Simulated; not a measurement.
# F6WAg, r2SCAN with spin-orbit coupling: a self-consistent calculation at fixed positions

Program: an electronic-structure code (development build), plane waves with its own PAW datasets. The cell is a known structure type with other elements put in, at an estimated volume. It was generated, and needn't be a real material.

## Input

Lengths are in Å, energies in eV and positions fractional. Keys for the starting density, mixing and convergence are left out.

```yaml
crystal:
  lattice:
    - [5.257901, 0.0, 0.0]
    - [-2.506918, 4.622938, 0.0]
    - [-0.128166, -3.053893, 4.908831]
  atoms:
    - { symbol: F, position: [0.5802, 0.4397, 0.7236] }
    - { symbol: F, position: [0.4198, 0.5603, 0.2764] }
    - { symbol: W, position: [0.5, 0.0, 0.5], spin: 1, spin_axis: [1.0, 0.0, 0.0] }
    - { symbol: F, position: [0.2685, 0.8775, 0.7277] }
    - { symbol: F, position: [0.7315, 0.1225, 0.2723] }
    - { symbol: F, position: [0.8632, 0.1258, 0.7329] }
    - { symbol: F, position: [0.1368, 0.8742, 0.2671] }
    - { symbol: Ag, position: [0.0, 0.0, 0.0] }
kpoints:
  mp_grid: { grid: [4, 5, 4], shift: [0.5, 0.5, 0.0] }
magnetization:
  noncollinear: true
  spin_orbit: true
scf:
  occupations: { method: fermi_dirac }
hamiltonian:
  pseudopotentials: { kind: paw_fr }
  xc: r2scan
basis:
  ecutwfc: 500
```

## Result

- Free energy: -22828.9027 eV per cell, -2853.6128 eV per atom (its zero depends on the PAW datasets)
- Energy extrapolated to zero smearing: -22828.8767 eV per cell
- Valence electrons: 75
- k-points at the start of the run: 40
- Spin: spinor wavefunctions
- Total spin moment of the cell: about (1.0, 0.0, 0.0) μB

Electrons near each atom are the smooth valence density's integral over a sphere (radii in Å: F 0.96, W 1.40, Ag 1.40). The spheres may overlap, only waves up to 11 Å⁻¹ are summed, and the values aren't ionic charges. The spin moments are the program's own, under a smooth weight round each atom that overlaps its neighbours', so an atom can show some of a neighbour's spin and they needn't add up to the total.

| Atom | Electrons | Spin moment (x, y, z), μB |
|---|---|---|
| F 1 | 6.77 | 0.04, 0.01, 0.00 |
| F 2 | 6.77 | 0.04, 0.01, 0.00 |
| W 3 | 13.17 | 0.64, 0.00, 0.00 |
| F 4 | 6.77 | 0.09, 0.00, 0.00 |
| F 5 | 6.77 | 0.09, 0.00, 0.00 |
| F 6 | 6.77 | 0.10, 0.00, 0.00 |
| F 7 | 6.77 | 0.10, 0.00, 0.00 |
| Ag 8 | 18.03 | -0.01, 0.00, 0.00 |

Long-wave Fourier components of the smooth valence density, as its integral over the cell times exp(-iG·r), in electrons:

| h k l | d, Å | Re | Im |
|---|---|---|---|
| 0 0 1 | 4.909 | 0.47 | 0.00 |
| 0 1 -1 | 4.404 | 0.74 | 0.00 |
| 1 0 0 | 4.403 | 1.60 | 0.00 |
| 1 -1 0 | 4.333 | 3.01 | 0.00 |
| 0 1 0 | 3.925 | 29.7 | 0.00 |
| 1 0 -1 | 3.925 | 27.7 | 0.00 |
| 1 -1 1 | 3.832 | 28.2 | 0.00 |
| 0 1 -2 | 2.872 | 14.6 | 0.00 |
| 1 0 1 | 2.872 | 17.4 | 0.00 |
| 1 -1 -1 | 2.870 | 15.1 | 0.00 |
| 1 1 -1 | 2.690 | 5.69 | 0.00 |
| 1 -2 1 | 2.628 | 3.57 | 0.00 |
| 2 -1 0 | 2.628 | 2.17 | 0.00 |
| 0 1 1 | 2.490 | 8.71 | 0.00 |

This state isn't known to be the ground state.
